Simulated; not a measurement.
# Si4Nb4Ru4, a composed functional: a self-consistent calculation at fixed positions

Program: an electronic-structure code (development build), plane waves with its own PAW datasets. The cell is a known structure type with other elements put in, then strained and with its atoms displaced. It was generated, and needn't be a real material.

## Input

Lengths are in Å, energies in eV and positions fractional. Keys for the starting density, mixing and convergence are left out.

```yaml
crystal:
  lattice:
    - [6.236145, 0.243258, -0.237261]
    - [0.143951, 3.694257, -0.020308]
    - [-0.269239, -0.038943, 7.525004]
  atoms:
    - { symbol: Si, position: [0.701025, 0.223435, 0.381609] }
    - { symbol: Si, position: [0.765987, 0.825255, 0.88709] }
    - { symbol: Si, position: [0.188999, 0.21742, 0.124541] }
    - { symbol: Si, position: [0.25326, 0.737026, 0.644771] }
    - { symbol: Nb, position: [0.949682, 0.193786, 0.680269] }
    - { symbol: Nb, position: [0.453854, 0.806297, 0.163388] }
    - { symbol: Nb, position: [0.487181, 0.26978, 0.849445] }
    - { symbol: Nb, position: [0.013253, 0.822462, 0.349245] }
    - { symbol: Ru, position: [0.359267, 0.241914, 0.394317] }
    - { symbol: Ru, position: [0.136802, 0.763262, 0.952295] }
    - { symbol: Ru, position: [0.849813, 0.317134, 0.041233] }
    - { symbol: Ru, position: [0.623157, 0.77441, 0.554338] }
kpoints:
  mp_grid: { grid: [3, 5, 3], shift: [0.0, 0.0, 0.0] }
magnetization:
  spin_polarized: false
scf:
  occupations: { method: fermi_dirac }
  lower_state_search: "off"
hamiltonian:
  pseudopotentials: { kind: paw }
  xc: { exchange: r2scan, correlation: pbe }
basis:
  ecutwfc: 500
```

## Result

- Free energy: -44369.7391 eV per cell, -3697.4783 eV per atom (its zero depends on the PAW datasets)
- Energy extrapolated to zero smearing: -44369.6115 eV per cell
- Valence electrons: 132
- k-points at the start of the run: 23
- Spin: not polarised

Electrons near each atom are the smooth valence density's integral over a sphere (radii in Å: Si 1.40, Nb 1.40, Ru 1.40). The spheres may overlap, only waves up to 11 Å⁻¹ are summed, and the values aren't ionic charges.

| Atom | Electrons |
|---|---|
| Si 1 | 4.57 |
| Si 2 | 4.74 |
| Si 3 | 5.31 |
| Si 4 | 3.91 |
| Nb 5 | 11.48 |
| Nb 6 | 11.82 |
| Nb 7 | 11.50 |
| Nb 8 | 11.44 |
| Ru 9 | 15.87 |
| Ru 10 | 15.96 |
| Ru 11 | 15.89 |
| Ru 12 | 15.61 |

Long-wave Fourier components of the smooth valence density, as the integral over the cell of the density times exp(-iG·r), in electrons:

| h k l | d, Å | Re | Im |
|---|---|---|---|
| 0 0 1 | 7.509 | 4.30 | -2.81 |
| 1 0 0 | 6.210 | -1.16 | -1.75 |
| 1 0 -1 | 4.967 | 20.7 | -5.85 |
| 1 0 1 | 4.622 | 3.29 | 0.50 |
| 0 0 2 | 3.755 | 16.7 | 6.81 |
| 0 1 0 | 3.686 | 8.50 | -0.09 |
| 1 0 -2 | 3.322 | -14.3 | 6.17 |
| 0 1 -1 | 3.317 | -11.3 | -0.53 |
| 0 1 1 | 3.300 | -2.53 | -4.12 |
| 1 1 0 | 3.283 | 5.58 | -1.73 |
| 1 0 2 | 3.114 | 18.8 | 4.17 |
| 2 0 0 | 3.105 | 14.7 | 6.15 |
| 1 -1 0 | 3.067 | -3.59 | -3.80 |
| 1 1 -1 | 3.058 | 19.9 | -8.30 |

This state isn't known to be the ground state.
